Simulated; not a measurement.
# CdCrF6, r2SCAN +U: a self-consistent calculation at fixed positions

Program: an electronic-structure code (development build), plane waves with its own PAW datasets. The cell matches entry 1525283 of the Crystallography Open Database, at 0.963 times its volume per atom.

## Input

Lengths are in Å, energies in eV and positions fractional. Keys for the starting density, mixing and convergence are left out.

```yaml
crystal:
  lattice:
    - [2.53779923, 1.46519888, 4.63288581]
    - [-2.53779923, 1.46519888, 4.63288581]
    - [0.0, -2.93039776, 4.63288581]
  atoms:
    - { symbol: Cd, position: [0.5, 0.5, 0.5] }
    - { symbol: Cr, position: [0.0, 0.0, 0.0] }
    - { symbol: F, position: [0.22, 0.63, 0.925] }
    - { symbol: F, position: [0.925, 0.22, 0.63] }
    - { symbol: F, position: [0.63, 0.925, 0.22] }
    - { symbol: F, position: [0.78, 0.37, 0.075] }
    - { symbol: F, position: [0.075, 0.78, 0.37] }
    - { symbol: F, position: [0.37, 0.075, 0.78] }
kpoints:
  mp_grid: { grid: [4, 4, 4], shift: [0.0, 0.0, 0.0] }
magnetization:
  spin_polarized: true
scf:
  occupations: { method: fermi_dirac }
hamiltonian:
  pseudopotentials: { kind: paw }
  xc: r2scan
  hubbard:
    projectors: all-electron-ortho-atomic
    sites: [{ species: Cr, l: d, u_eff: 2.87 }]
basis:
  ecutwfc: 500
```

## Result

- Free energy: -16511.0950 eV per cell, -2063.8869 eV per atom (its zero depends on the PAW datasets)
- Energy extrapolated to zero smearing: -16511.0948 eV per cell
- Valence electrons: 76
- k-points at the start of the run: 14
- Spin: collinear
- Total spin moment of the cell: about 2.0 μB

Electrons near each atom are the smooth valence density's integral over a sphere (radii in Å: Cd 1.40, Cr 1.40, F 0.96). The spheres may overlap, only waves up to 11 Å⁻¹ are summed, and the values aren't ionic charges. The spin moments are the program's own, from other spheres that don't overlap.

| Atom | Electrons | Spin moment, μB |
|---|---|---|
| Cd 1 | 18.61 | 0.00 |
| Cr 2 | 15.14 | 1.67 |
| F 3 | 6.76 | 0.00 |
| F 4 | 6.76 | 0.00 |
| F 5 | 6.76 | 0.00 |
| F 6 | 6.76 | 0.00 |
| F 7 | 6.76 | 0.00 |
| F 8 | 6.76 | 0.00 |

Eigenvalues of the Hubbard occupation matrices (spin up; spin down):

- Cr 2 3d: 0.27 0.33 0.33 0.96 0.96; 0.13 0.13 0.17 0.28 0.28

Long-wave Fourier components of the smooth valence density, as its integral over the cell times exp(-iG·r), in electrons:

| h k l | d, Å | Re | Im |
|---|---|---|---|
| 1 1 1 | 4.633 | 0.74 | 0.00 |
| 0 0 1 | 4.191 | -0.24 | 0.00 |
| 0 1 0 | 4.191 | -0.24 | 0.00 |
| 1 0 0 | 4.191 | -0.24 | 0.00 |
| 0 1 1 | 3.715 | 28.3 | 0.00 |
| 1 0 1 | 3.715 | 28.3 | 0.00 |
| 1 1 0 | 3.715 | 28.3 | 0.00 |
| 1 1 2 | 2.726 | 19.7 | 0.00 |
| 1 2 1 | 2.726 | 19.7 | 0.00 |
| 2 1 1 | 2.726 | 19.7 | 0.00 |
| 0 1 -1 | 2.538 | 6.13 | 0.00 |
| 1 0 -1 | 2.538 | 6.13 | 0.00 |
| 1 -1 0 | 2.538 | 6.13 | 0.00 |
| 1 2 2 | 2.349 | -6.48 | 0.00 |

This state isn't known to be the ground state.
